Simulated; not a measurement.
# O6Ca2Al2, a composed functional: a self-consistent calculation at fixed positions

Program: an electronic-structure code (development build), plane waves with its own PAW datasets. The cell is a known structure type with other elements put in, then strained and with its atoms displaced. It was generated, and needn't be a real material.

## Input

Lengths are in Å, energies in eV and positions fractional. Keys for the starting density, mixing and convergence are left out.

```yaml
crystal:
  lattice:
    - [3.092058, -0.044497, -0.05391]
    - [1.616638, -4.926719, -0.064245]
    - [0.126798, -0.055273, -7.148338]
  atoms:
    - { symbol: O, position: [0.867699, 0.156735, 0.773377] }
    - { symbol: O, position: [0.091095, 0.800434, 0.216276] }
    - { symbol: Ca, position: [0.200836, 0.509336, 0.744941] }
    - { symbol: Ca, position: [0.763879, 0.502697, 0.255579] }
    - { symbol: O, position: [0.605656, 0.788874, 0.96237] }
    - { symbol: O, position: [0.407109, 0.258931, 0.459392] }
    - { symbol: O, position: [0.368534, 0.270204, 0.048525] }
    - { symbol: O, position: [0.655366, 0.762812, 0.535704] }
    - { symbol: Al, position: [0.957233, 0.981302, 0.00157] }
    - { symbol: Al, position: [0.031901, 0.992111, 0.490239] }
kpoints:
  mp_grid: { grid: [4, 2, 2], shift: [0, 0, 0] }
magnetization:
  spin_polarized: false
scf:
  occupations: { method: fermi_dirac }
hamiltonian:
  pseudopotentials: { kind: paw }
  xc:
    exchange: pbe
    correlation: pbe
    exx: { coeff: 0.444, omega: 0.325 }
basis:
  ecutwfc: 420
```

## Result

The hybrid ran on the mesh above. Its free energy and density were then corrected to a 6×4×3 mesh, by adding the change that a PBE run showed between the two meshes.

- Free energy: -8120.8839 eV per cell, -812.0884 eV per atom (its zero depends on the PAW datasets)
- Valence electrons: 62
- k-points at the start of the run: 12
- Spin: not polarised

Electrons near each atom are the smooth valence density's integral over a sphere (radii in Å: O 0.95, Ca 1.40, Al 1.40). The spheres may overlap, only waves up to 11 Å⁻¹ are summed, and the values aren't ionic charges.

| Atom | Electrons |
|---|---|
| O 1 | 5.68 |
| O 2 | 5.80 |
| Ca 3 | 8.59 |
| Ca 4 | 8.82 |
| O 5 | 5.78 |
| O 6 | 5.73 |
| O 7 | 5.61 |
| O 8 | 5.79 |
| Al 9 | 4.27 |
| Al 10 | 2.73 |

Long-wave Fourier components of the smooth valence density, as its integral over the cell times exp(-iG·r), in electrons:

| h k l | d, Å | Re | Im |
|---|---|---|---|
| 0 0 1 | 7.144 | 1.34 | -0.68 |
| 0 1 0 | 4.902 | -6.89 | 1.40 |
| 0 1 1 | 4.070 | 5.46 | 2.40 |
| 0 1 -1 | 4.015 | -1.94 | -1.48 |
| 0 0 2 | 3.572 | -3.14 | -0.80 |
| 1 1 0 | 2.971 | -6.07 | 4.52 |
| 1 0 0 | 2.923 | -3.27 | 2.00 |
| 0 1 2 | 2.907 | 11.2 | 0.38 |
| 0 1 -2 | 2.867 | 6.00 | -0.94 |
| 1 1 1 | 2.781 | -2.66 | -0.52 |
| 1 0 1 | 2.733 | 2.84 | -0.65 |
| 1 1 -1 | 2.707 | 5.17 | -0.22 |
| 1 0 -1 | 2.679 | -0.73 | -2.37 |
| 0 2 0 | 2.451 | -9.79 | 2.01 |

This state isn't known to be the ground state.
